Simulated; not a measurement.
# CdCrF6, PBE with spin-orbit coupling: a self-consistent calculation at fixed positions

Program: an electronic-structure code (development build), plane waves with its own PAW datasets. The cell is strained, with displaced atoms. It was generated, and needn't be a real material.

## Input

Lengths are in Å, energies in eV and positions fractional. Keys for the starting density, mixing and convergence are left out.

```yaml
crystal:
  lattice:
    - [2.600457, 4.564949, 0.007053]
    - [-2.594782, 4.561673, 0.024185]
    - [-0.01753, -3.025745, 4.748836]
  atoms:
    - { symbol: Cd, position: [0.503782, 0.513331, 0.503621] }
    - { symbol: Cr, position: [0.009184, 0.99143, 0.997422], spin: 3, spin_axis: [-0.00311, -0.53735, 0.84335] }
    - { symbol: F, position: [0.225074, 0.626362, 0.775369] }
    - { symbol: F, position: [0.906137, 0.228619, 0.747981] }
    - { symbol: F, position: [0.624035, 0.950473, 0.763524] }
    - { symbol: F, position: [0.792894, 0.349919, 0.24549] }
    - { symbol: F, position: [0.076408, 0.787687, 0.233598] }
    - { symbol: F, position: [0.383285, 0.078981, 0.215062] }
kpoints:
  mp_grid: { grid: [4, 4, 4], shift: [0.5, 0.0, 0.0] }
magnetization:
  noncollinear: true
  spin_orbit: true
scf:
  occupations: { method: fermi_dirac }
hamiltonian:
  pseudopotentials: { kind: paw_fr }
  xc: pbe
basis:
  ecutwfc: 420
```

## Result

- Free energy: -16487.1713 eV per cell, -2060.8964 eV per atom (its zero depends on the PAW datasets)
- Energy extrapolated to zero smearing: -16487.0856 eV per cell
- Valence electrons: 76
- k-points at the start of the run: 64
- Spin: spinor wavefunctions
- Total spin moment of the cell: about (-1.7, -1.1, 0.1) μB

Electrons near each atom are the smooth valence density's integral over a sphere (radii in Å: Cd 1.40, Cr 1.40, F 0.96). The spheres may overlap, only waves up to 11 Å⁻¹ are summed, and the values aren't ionic charges. The spin moments are the program's own, under a smooth weight round each atom that overlaps its neighbours', so an atom can show some of a neighbour's spin and they needn't add up to the total.

| Atom | Electrons | Spin moment (x, y, z), μB |
|---|---|---|
| Cd 1 | 18.58 | 0.00, 0.00, 0.00 |
| Cr 2 | 14.21 | -1.53, -1.01, 0.07 |
| F 3 | 6.68 | -0.11, -0.07, 0.01 |
| F 4 | 6.68 | -0.06, -0.04, 0.00 |
| F 5 | 6.67 | -0.09, -0.06, 0.00 |
| F 6 | 6.69 | -0.08, -0.06, 0.00 |
| F 7 | 6.68 | -0.11, -0.07, 0.01 |
| F 8 | 6.66 | -0.07, -0.05, 0.00 |

Long-wave Fourier components of the smooth valence density, as its integral over the cell times exp(-iG·r), in electrons:

| h k l | d, Å | Re | Im |
|---|---|---|---|
| 0 0 1 | 4.759 | -1.53 | 0.64 |
| 1 1 -1 | 4.338 | -1.09 | 2.05 |
| 0 1 0 | 4.314 | 0.64 | 0.08 |
| 1 0 0 | 4.304 | -0.83 | 0.44 |
| 1 1 0 | 3.857 | 29.6 | -0.23 |
| 1 0 -1 | 3.821 | 27.4 | -1.55 |
| 0 1 -1 | 3.799 | 28.3 | 0.90 |
| 0 1 1 | 2.812 | 20.6 | -0.69 |
| 1 1 -2 | 2.802 | 19.4 | -3.52 |
| 1 0 1 | 2.797 | 18.6 | -3.14 |
| 2 1 -1 | 2.627 | 6.33 | -0.36 |
| 1 2 -1 | 2.624 | 8.91 | -0.56 |
| 1 -1 0 | 2.598 | 4.22 | 0.34 |
| 1 1 1 | 2.428 | -7.71 | 2.61 |

This state isn't known to be the ground state.
